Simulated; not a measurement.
# CuKRb2F6, r2SCAN: a self-consistent calculation at fixed positions

Program: an electronic-structure code (development build), plane waves with its own PAW datasets. The cell is a known structure type with other elements put in, at an estimated volume. It was generated, and needn't be a real material.

## Input

Lengths are in Å, energies in eV and positions fractional. Keys for the starting density, mixing and convergence are left out.

```yaml
crystal:
  lattice:
    - [0.0, 4.37699581, 4.37699581]
    - [4.37699581, 0.0, 4.37699581]
    - [4.37699581, 4.37699581, 0.0]
  atoms:
    - { symbol: Cu, position: [0.0, 0.0, 0.0] }
    - { symbol: K, position: [0.5, 0.5, 0.5] }
    - { symbol: Rb, position: [0.25, 0.25, 0.25] }
    - { symbol: Rb, position: [0.75, 0.75, 0.75] }
    - { symbol: F, position: [0.773, 0.227, 0.227] }
    - { symbol: F, position: [0.227, 0.773, 0.227] }
    - { symbol: F, position: [0.227, 0.773, 0.773] }
    - { symbol: F, position: [0.773, 0.227, 0.773] }
    - { symbol: F, position: [0.227, 0.227, 0.773] }
    - { symbol: F, position: [0.773, 0.773, 0.227] }
kpoints:
  mp_grid: { grid: [4, 4, 4], shift: [0.0, 0.0, 0.0] }
magnetization:
  spin_polarized: false
scf:
  occupations: { method: fermi_dirac, width: 0.0107 }
  lower_state_search: "off"
hamiltonian:
  pseudopotentials: { kind: paw }
  xc: r2scan
basis:
  ecutwfc: 500
```

## Result

- Free energy: -19595.0765 eV per cell, -1959.5076 eV per atom (its zero depends on the PAW datasets)
- Energy extrapolated to zero smearing: -19595.0707 eV per cell
- Valence electrons: 88
- k-points at the start of the run: 8
- Spin: not polarised

Electrons near each atom are the smooth valence density's integral over a sphere (radii in Å: Cu 1.40, K 1.40, Rb 1.40, F 0.96). The spheres may overlap, only waves up to 11 Å⁻¹ are summed, and the values aren't ionic charges.

| Atom | Electrons |
|---|---|
| Cu 1 | 18.78 |
| K 2 | 8.01 |
| Rb 3 | 7.47 |
| Rb 4 | 7.47 |
| F 5 | 6.69 |
| F 6 | 6.69 |
| F 7 | 6.69 |
| F 8 | 6.69 |
| F 9 | 6.69 |
| F 10 | 6.69 |

Long-wave Fourier components of the smooth valence density, as its integral over the cell times exp(-iG·r), in electrons:

| h k l | d, Å | Re | Im |
|---|---|---|---|
| 0 0 1 | 5.054 | 15.4 | 0.00 |
| 0 1 0 | 5.054 | 15.4 | 0.00 |
| 1 0 0 | 5.054 | 15.4 | 0.00 |
| 1 1 1 | 5.054 | 15.4 | 0.00 |
| 0 1 1 | 4.377 | 24.1 | 0.00 |
| 1 0 1 | 4.377 | 24.1 | 0.00 |
| 1 1 0 | 4.377 | 24.1 | 0.00 |
| 0 1 -1 | 3.095 | 18.0 | 0.00 |
| 1 0 -1 | 3.095 | 18.0 | 0.00 |
| 1 1 2 | 3.095 | 18.0 | 0.00 |
| 1 2 1 | 3.095 | 18.0 | 0.00 |
| 1 -1 0 | 3.095 | 18.0 | 0.00 |
| 2 1 1 | 3.095 | 18.0 | 0.00 |
| 0 1 2 | 2.639 | 7.62 | 0.00 |

This state isn't known to be the ground state.
